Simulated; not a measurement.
# Re2Ga4Ca2, PBE: a self-consistent calculation at fixed positions

Program: an electronic-structure code (development build), plane waves with its own PAW datasets. The cell is disordered. It was generated, and needn't be a real material.

## Input

Lengths are in Å, energies in eV and positions fractional. Keys for the starting density, mixing and convergence are left out.

```yaml
crystal:
  lattice:
    - [5.061101, -0.928088, -0.172971]
    - [-0.33842, 6.60144, 0.120548]
    - [-0.290763, -0.470932, 5.504751]
  atoms:
    - { symbol: Re, position: [0.178801, 0.660844, 0.265662] }
    - { symbol: Re, position: [0.458116, 0.064501, 0.476518] }
    - { symbol: Ga, position: [0.159672, 0.243948, 0.166364] }
    - { symbol: Ga, position: [0.51632, 0.477775, 0.510409] }
    - { symbol: Ga, position: [0.038278, 0.231988, 0.610206] }
    - { symbol: Ga, position: [0.843943, 0.835594, 0.539881] }
    - { symbol: Ca, position: [0.647832, 0.996771, 0.979175] }
    - { symbol: Ca, position: [0.628681, 0.509118, 0.014072] }
kpoints:
  mp_grid: { grid: [4, 3, 3], shift: [0.5, 0.5, 0.0] }
magnetization:
  spin_polarized: false
scf:
  occupations: { method: fermi_dirac }
  lower_state_search: "off"
hamiltonian:
  pseudopotentials: { kind: paw }
  xc: pbe
basis:
  ecutwfc: 420
```

## Result

- Free energy: -40497.2158 eV per cell, -5062.1520 eV per atom (its zero depends on the PAW datasets)
- Energy extrapolated to zero smearing: -40497.1078 eV per cell
- Valence electrons: 102
- k-points at the start of the run: 18
- Spin: not polarised

Electrons near each atom are the smooth valence density's integral over a sphere (radii in Å: Re 1.40, Ga 1.40, Ca 1.40). The spheres may overlap, only waves up to 11 Å⁻¹ are summed, and the values aren't ionic charges.

| Atom | Electrons |
|---|---|
| Re 1 | 13.33 |
| Re 2 | 13.40 |
| Ga 3 | 12.10 |
| Ga 4 | 12.17 |
| Ga 5 | 11.96 |
| Ga 6 | 12.04 |
| Ca 7 | 8.53 |
| Ca 8 | 8.58 |

Long-wave Fourier components of the smooth valence density, as its integral over the cell times exp(-iG·r), in electrons:

| h k l | d, Å | Re | Im |
|---|---|---|---|
| 0 1 0 | 6.410 | 1.18 | -8.43 |
| 0 0 1 | 5.500 | -23.1 | -12.9 |
| 1 0 0 | 4.990 | -4.40 | -3.81 |
| 1 -1 0 | 4.485 | 15.2 | 7.65 |
| 0 1 -1 | 4.356 | -9.06 | -7.68 |
| 0 1 1 | 4.013 | -0.90 | 6.02 |
| 1 0 -1 | 3.867 | 18.6 | 2.60 |
| 1 1 0 | 3.552 | -7.86 | 3.60 |
| 1 0 1 | 3.545 | -16.6 | 1.00 |
| 1 -1 -1 | 3.511 | -5.99 | -2.66 |
| 1 -1 1 | 3.442 | -10.2 | 12.1 |
| 0 2 0 | 3.205 | 0.14 | -6.80 |
| 1 1 -1 | 3.142 | -5.75 | -7.28 |
| 1 -2 0 | 3.044 | -23.1 | 15.0 |

This state isn't known to be the ground state.
